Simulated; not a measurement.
# COSF2H2, revPBE: a self-consistent calculation at fixed positions

Program: an electronic-structure code (development build), plane waves with its own PAW datasets. The system is an isolated atom, molecule or cluster in a periodic box.

## Input

Lengths are in Å, energies in eV and positions fractional. Keys for the starting density, mixing and convergence are left out.

```yaml
crystal:
  lattice:
    - [10.152997, 0.0, 0.0]
    - [0.0, 11.139633, 0.0]
    - [0.0, 0.0, 10.858928]
  atoms:
    - { symbol: C, position: [0.497986029, 0.54934485, 0.476552865] }
    - { symbol: O, position: [0.610702144, 0.508373788, 0.52240691] }
    - { symbol: S, position: [0.587277861, 0.354817816, 0.541079324] }
    - { symbol: F, position: [0.389297856, 0.535271279, 0.546492443] }
    - { symbol: H, position: [0.509640191, 0.645182184, 0.459466577] }
    - { symbol: F, position: [0.469915004, 0.507111085, 0.363989914] }
    - { symbol: H, position: [0.494533908, 0.359620122, 0.636010086] }
kpoints:
  mp_grid: { grid: [1, 1, 1], shift: [0.0, 0.0, 0.0] }
magnetization:
  spin_polarized: false
scf:
  occupations: { method: fermi_dirac, width: 0.0169 }
  lower_state_search: "off"
hamiltonian:
  pseudopotentials: { kind: paw }
  xc: revpbe
basis:
  ecutwfc: 420
```

## Result

- Free energy: -3374.4773 eV per cell, -482.0682 eV per atom (its zero depends on the PAW datasets)
- Energy extrapolated to zero smearing: -3374.4773 eV per cell
- Valence electrons: 32
- k-points at the start of the run: 1
- Spin: not polarised

Electrons near each atom are the smooth valence density's integral over a sphere (radii in Å: C 1.06, O 0.95, S 1.32, F 0.96, H 0.66). The spheres may overlap, only waves up to 11 Å⁻¹ are summed, and the values aren't ionic charges.

| Atom | Electrons |
|---|---|
| C 1 | 5.79 |
| O 2 | 5.93 |
| S 3 | 5.64 |
| F 4 | 6.86 |
| H 5 | 0.91 |
| F 6 | 6.87 |
| H 7 | 0.72 |

Long-wave Fourier components of the smooth valence density, as its integral over the cell times exp(-iG·r), in electrons:

| h k l | d, Å | Re | Im |
|---|---|---|---|
| 0 1 0 | 11.140 | -27.7 | -1.17 |
| 0 0 1 | 10.859 | -27.5 | -1.08 |
| 1 0 0 | 10.153 | -26.7 | 0.94 |
| 0 1 1 | 7.776 | 25.4 | 2.61 |
| 0 1 -1 | 7.776 | 22.2 | -0.96 |
| 1 1 0 | 7.504 | 26.1 | 0.95 |
| 1 -1 0 | 7.504 | 20.3 | -0.58 |
| 1 0 1 | 7.416 | 21.8 | 0.65 |
| 1 0 -1 | 7.416 | 23.7 | -3.16 |
| 1 1 1 | 6.173 | -23.1 | -1.92 |
| 1 1 -1 | 6.173 | -21.5 | 1.44 |
| 1 -1 1 | 6.173 | -14.9 | -2.46 |
| 1 -1 -1 | 6.173 | -19.1 | 3.92 |
| 0 2 0 | 5.570 | 18.9 | -1.32 |

This state isn't known to be the ground state.
